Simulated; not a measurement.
# Nb6Tl2, a composed functional: a self-consistent calculation at fixed positions

Program: an electronic-structure code (development build), plane waves with its own PAW datasets. The cell matches entry 1521727 of the Crystallography Open Database, at 0.971 times its volume per atom.

## Input

Lengths are in Å, energies in eV and positions fractional. Keys for the starting density, mixing and convergence are left out.

```yaml
crystal:
  lattice:
    - [5.24583983, 0.0, 0.0]
    - [0.0, 5.24583983, 0.0]
    - [0.0, 0.0, 5.24583983]
  atoms:
    - { symbol: Nb, position: [0.25, 0.0, 0.5] }
    - { symbol: Nb, position: [0.5, 0.75, 0.0] }
    - { symbol: Nb, position: [0.75, 0.0, 0.5] }
    - { symbol: Nb, position: [0.5, 0.25, 0.0] }
    - { symbol: Nb, position: [0.0, 0.5, 0.75] }
    - { symbol: Nb, position: [0.0, 0.5, 0.25] }
    - { symbol: Tl, position: [0.0, 0.0, 0.0] }
    - { symbol: Tl, position: [0.5, 0.5, 0.5] }
kpoints:
  mp_grid: { grid: [4, 4, 4], shift: [0.0, 0.0, 0.0] }
magnetization:
  spin_polarized: false
scf:
  occupations: { method: tetrahedron }
  lower_state_search: "off"
hamiltonian:
  pseudopotentials: { kind: paw }
  xc: { exchange: r2scan, correlation: pbe }
basis:
  ecutwfc: 500
```

## Result

- Free energy: -50290.6158 eV per cell, -6286.3270 eV per atom (its zero depends on the PAW datasets)
- Valence electrons: 104
- k-points at the start of the run: 10
- Spin: not polarised

Electrons near each atom are the smooth valence density's integral over a sphere (radii in Å: Nb 1.40, Tl 1.40). The spheres may overlap, only waves up to 11 Å⁻¹ are summed, and the values aren't ionic charges.

| Atom | Electrons |
|---|---|
| Nb 1 | 11.46 |
| Nb 2 | 11.46 |
| Nb 3 | 11.46 |
| Nb 4 | 11.46 |
| Nb 5 | 11.46 |
| Nb 6 | 11.46 |
| Tl 7 | 11.77 |
| Tl 8 | 11.77 |

Long-wave Fourier components of the smooth valence density, as its integral over the cell times exp(-iG·r), in electrons:

| h k l | d, Å | Re | Im |
|---|---|---|---|
| 0 1 1 | 3.709 | 0.17 | 0.00 |
| 0 1 -1 | 3.709 | 0.17 | 0.00 |
| 1 0 1 | 3.709 | 0.17 | 0.00 |
| 1 0 -1 | 3.709 | 0.17 | 0.00 |
| 1 1 0 | 3.709 | 0.17 | 0.00 |
| 1 -1 0 | 3.709 | 0.17 | 0.00 |
| 0 0 2 | 2.623 | 23.2 | 0.00 |
| 0 2 0 | 2.623 | 23.2 | 0.00 |
| 2 0 0 | 2.623 | 23.2 | 0.00 |
| 0 1 2 | 2.346 | 19.3 | 0.00 |
| 0 1 -2 | 2.346 | 19.3 | 0.00 |
| 0 2 1 | 2.346 | -19.3 | 0.00 |
| 0 2 -1 | 2.346 | -19.3 | 0.00 |
| 1 0 2 | 2.346 | -19.3 | 0.00 |

This state isn't known to be the ground state.
